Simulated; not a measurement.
# Be4Te4, PBE: a self-consistent calculation at fixed positions

Program: an electronic-structure code (development build), plane waves with its own PAW datasets. The cell is strained, with displaced atoms. It was generated, and needn't be a real material.

## Input

Lengths are in Å, energies in eV and positions fractional. Keys for the starting density, mixing and convergence are left out.

```yaml
crystal:
  lattice:
    - [-5.469826, -0.10021, 0.014039]
    - [-0.014039, 0.056075, 5.713976]
    - [2.828104, 5.415338, 2.906044]
  atoms:
    - { symbol: Be, position: [0.980252, 0.018938, 0.989466] }
    - { symbol: Be, position: [0.526027, 0.478023, 0.020258] }
    - { symbol: Be, position: [0.740238, 0.749098, 0.503496] }
    - { symbol: Be, position: [0.23625, 0.247619, 0.513282] }
    - { symbol: Te, position: [0.873778, 0.127585, 0.253753] }
    - { symbol: Te, position: [0.399443, 0.623992, 0.259165] }
    - { symbol: Te, position: [0.629231, 0.870722, 0.738357] }
    - { symbol: Te, position: [0.133494, 0.376744, 0.758848] }
kpoints:
  mp_grid: { grid: [4, 4, 4], shift: [0.5, 0.0, 0.0] }
magnetization:
  spin_polarized: false
scf:
  occupations: { method: fermi_dirac, width: 0.0164 }
  lower_state_search: "off"
hamiltonian:
  pseudopotentials: { kind: paw }
  xc: pbe
basis:
  ecutwfc: 420
```

## Result

- Free energy: -28292.9270 eV per cell, -3536.6159 eV per atom (its zero depends on the PAW datasets)
- Energy extrapolated to zero smearing: -28292.9270 eV per cell
- Valence electrons: 72
- k-points at the start of the run: 32
- Spin: not polarised

Electrons near each atom are the smooth valence density's integral over a sphere (radii in Å: Be 1.31, Te 1.40). The spheres may overlap, only waves up to 11 Å⁻¹ are summed, and the values aren't ionic charges.

| Atom | Electrons |
|---|---|
| Be 1 | 1.97 |
| Be 2 | 2.20 |
| Be 3 | 2.27 |
| Be 4 | 2.02 |
| Te 5 | 14.41 |
| Te 6 | 14.31 |
| Te 7 | 14.35 |
| Te 8 | 14.36 |

Long-wave Fourier components of the smooth valence density, as its integral over the cell times exp(-iG·r), in electrons:

| h k l | d, Å | Re | Im |
|---|---|---|---|
| 0 0 1 | 5.334 | -1.31 | 0.01 |
| 0 1 1 | 5.080 | -1.34 | -1.74 |
| 0 1 0 | 4.994 | -0.56 | -0.15 |
| 1 0 -1 | 4.940 | -0.42 | -2.01 |
| 1 0 0 | 4.793 | -1.57 | 1.67 |
| 1 1 0 | 3.961 | -0.10 | -1.24 |
| 1 -1 -1 | 3.939 | -0.05 | -0.91 |
| 1 -1 -2 | 3.232 | 1.76 | -39.7 |
| 1 1 -1 | 3.200 | 4.27 | 39.9 |
| 1 1 1 | 3.161 | -0.12 | -39.1 |
| 1 -1 0 | 3.108 | 4.74 | 38.7 |
| 0 1 2 | 3.047 | 1.59 | -2.09 |
| 1 0 -2 | 3.033 | -0.96 | -2.10 |
| 0 1 -1 | 2.991 | -0.24 | -1.26 |

This state isn't known to be the ground state.
